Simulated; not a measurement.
# La2F2Bi2S4, a composed functional: a self-consistent calculation at fixed positions

Program: an electronic-structure code (development build), plane waves with its own PAW datasets. The cell is a known structure type with other elements put in, then strained and with its atoms displaced. It was generated, and needn't be a real material.

## Input

Lengths are in Å, energies in eV and positions fractional. Keys for the starting density, mixing and convergence are left out.

```yaml
crystal:
  lattice:
    - [4.078302, 0.053161, 0.006718]
    - [0.053161, 4.094576, -0.017378]
    - [0.02275, -0.058853, 13.842674]
  atoms:
    - { symbol: La, position: [0.203788, 0.248457, 0.098101] }
    - { symbol: La, position: [0.784387, 0.713636, 0.902662] }
    - { symbol: F, position: [0.773065, 0.268262, 0.99586] }
    - { symbol: F, position: [0.250124, 0.733102, 0.998559] }
    - { symbol: Bi, position: [0.218567, 0.256994, 0.647877] }
    - { symbol: Bi, position: [0.713812, 0.782538, 0.37921] }
    - { symbol: S, position: [0.267226, 0.254235, 0.38625] }
    - { symbol: S, position: [0.71938, 0.716478, 0.620131] }
    - { symbol: S, position: [0.216465, 0.250196, 0.813883] }
    - { symbol: S, position: [0.71996, 0.797048, 0.188179] }
kpoints:
  mp_grid: { grid: [5, 5, 2], shift: [0.5, 0.5, 0.0] }
magnetization:
  spin_polarized: false
scf:
  occupations: { method: fermi_dirac }
  lower_state_search: "off"
hamiltonian:
  pseudopotentials: { kind: paw }
  xc: { exchange: b88, correlation: lyp }
basis:
  ecutwfc: 420
```

## Result

- Free energy: -42646.8909 eV per cell, -4264.6891 eV per atom (its zero depends on the PAW datasets)
- Energy extrapolated to zero smearing: -42646.7686 eV per cell
- Valence electrons: 90
- k-points at the start of the run: 26
- Spin: not polarised

Electrons near each atom are the smooth valence density's integral over a sphere (radii in Å: La 1.40, F 0.96, Bi 1.40, S 1.32). The spheres may overlap, only waves up to 11 Å⁻¹ are summed, and the values aren't ionic charges.

| Atom | Electrons |
|---|---|
| La 1 | 8.23 |
| La 2 | 8.29 |
| F 3 | 6.80 |
| F 4 | 6.78 |
| Bi 5 | 12.85 |
| Bi 6 | 12.70 |
| S 7 | 5.25 |
| S 8 | 5.23 |
| S 9 | 5.57 |
| S 10 | 5.36 |

Long-wave Fourier components of the smooth valence density, as its integral over the cell times exp(-iG·r), in electrons:

| h k l | d, Å | Re | Im |
|---|---|---|---|
| 0 0 1 | 13.842 | 7.40 | 1.96 |
| 0 0 2 | 6.921 | 9.88 | 0.96 |
| 0 0 3 | 4.614 | 23.3 | -3.96 |
| 0 1 0 | 4.093 | -0.82 | -0.58 |
| 1 0 0 | 4.077 | 2.57 | -0.05 |
| 0 1 -1 | 3.935 | -12.5 | 2.98 |
| 0 1 1 | 3.916 | 7.48 | -5.17 |
| 1 0 1 | 3.915 | 14.3 | 3.06 |
| 1 0 -1 | 3.908 | -5.14 | -5.04 |
| 0 1 -2 | 3.537 | 13.4 | 1.94 |
| 1 0 2 | 3.518 | -14.6 | -0.14 |
| 0 1 2 | 3.510 | -17.8 | 3.75 |
| 1 0 -2 | 3.508 | 16.5 | 5.44 |
| 0 0 4 | 3.461 | -19.4 | 7.24 |

This state isn't known to be the ground state.
